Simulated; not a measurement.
# Pt7Sb4Sm3, PBE: a self-consistent calculation at fixed positions

Program: an electronic-structure code (development build), plane waves with its own PAW datasets. The cell is strained, with displaced atoms. It was generated, and needn't be a real material.

## Input

Lengths are in Å, energies in eV and positions fractional. Keys for the starting density, mixing and convergence are left out.

```yaml
crystal:
  lattice:
    - [-0.025666, 4.122152, 0.002513]
    - [8.204132, -2.110338, -0.023227]
    - [-1.727775, 2.066785, -8.086904]
  atoms:
    - { symbol: Pt, position: [0.987081, 0.693116, 0.693841] }
    - { symbol: Pt, position: [0.02124, 0.301256, 0.308422] }
    - { symbol: Sb, position: [0.167666, 0.334378, 0.99303] }
    - { symbol: Sb, position: [0.806128, 0.67367, 0.034543] }
    - { symbol: Pt, position: [0.321505, 0.601991, 0.839352] }
    - { symbol: Pt, position: [0.619639, 0.408051, 0.152889] }
    - { symbol: Sm, position: [0.167949, 0.663583, 0.335537] }
    - { symbol: Sm, position: [0.850432, 0.355543, 0.658502] }
    - { symbol: Pt, position: [0.536816, 0.492743, 0.479248] }
    - { symbol: Sm, position: [0.49639, 0.013457, 0.015995] }
    - { symbol: Sb, position: [0.433921, 0.132077, 0.400502] }
    - { symbol: Sb, position: [0.618752, 0.862106, 0.609167] }
    - { symbol: Pt, position: [0.227532, 0.088293, 0.719537] }
    - { symbol: Pt, position: [0.793428, 0.937371, 0.271686] }
kpoints:
  mp_grid: { grid: [5, 3, 3], shift: [0.0, 0.0, 0.5] }
magnetization:
  spin_polarized: false
scf:
  occupations: { method: fermi_dirac }
  lower_state_search: "off"
hamiltonian:
  pseudopotentials: { kind: paw }
  xc: pbe
basis:
  ecutwfc: 420
```

## Result

- Free energy: -138327.4345 eV per cell, -9880.5310 eV per atom (its zero depends on the PAW datasets)
- Energy extrapolated to zero smearing: -138326.2068 eV per cell
- Valence electrons: 234
- k-points at the start of the run: 23
- Spin: not polarised

Electrons near each atom are the smooth valence density's integral over a sphere (radii in Å: Pt 1.40, Sb 1.40, Sm 1.40). The spheres may overlap, only waves up to 11 Å⁻¹ are summed, and the values aren't ionic charges.

| Atom | Electrons |
|---|---|
| Pt 1 | 17.32 |
| Pt 2 | 17.33 |
| Sb 3 | 13.51 |
| Sb 4 | 13.46 |
| Pt 5 | 17.36 |
| Pt 6 | 17.52 |
| Sm 7 | 13.87 |
| Sm 8 | 13.92 |
| Pt 9 | 17.16 |
| Sm 10 | 13.68 |
| Sb 11 | 13.50 |
| Sb 12 | 13.27 |
| Pt 13 | 17.04 |
| Pt 14 | 17.23 |

Long-wave Fourier components of the smooth valence density, as its integral over the cell times exp(-iG·r), in electrons:

| h k l | d, Å | Re | Im |
|---|---|---|---|
| 0 0 1 | 8.093 | -10.9 | -5.20 |
| 0 1 0 | 8.017 | -22.6 | -2.06 |
| 0 1 -1 | 6.387 | 15.2 | 1.50 |
| 0 1 1 | 5.189 | -22.2 | 0.01 |
| 0 0 2 | 4.046 | -16.0 | -4.73 |
| 0 2 0 | 4.009 | 6.11 | -3.10 |
| 0 1 -2 | 3.953 | -13.3 | -0.72 |
| 1 -1 1 | 3.933 | 10.9 | -1.21 |
| 0 2 -1 | 3.926 | -22.8 | 3.01 |
| 1 0 0 | 3.913 | -4.26 | 1.87 |
| 1 -1 0 | 3.842 | 1.28 | -2.24 |
| 1 0 1 | 3.820 | 20.7 | 0.28 |
| 0 1 2 | 3.347 | -6.88 | -5.34 |
| 0 2 1 | 3.331 | 24.5 | -4.94 |

This state isn't known to be the ground state.
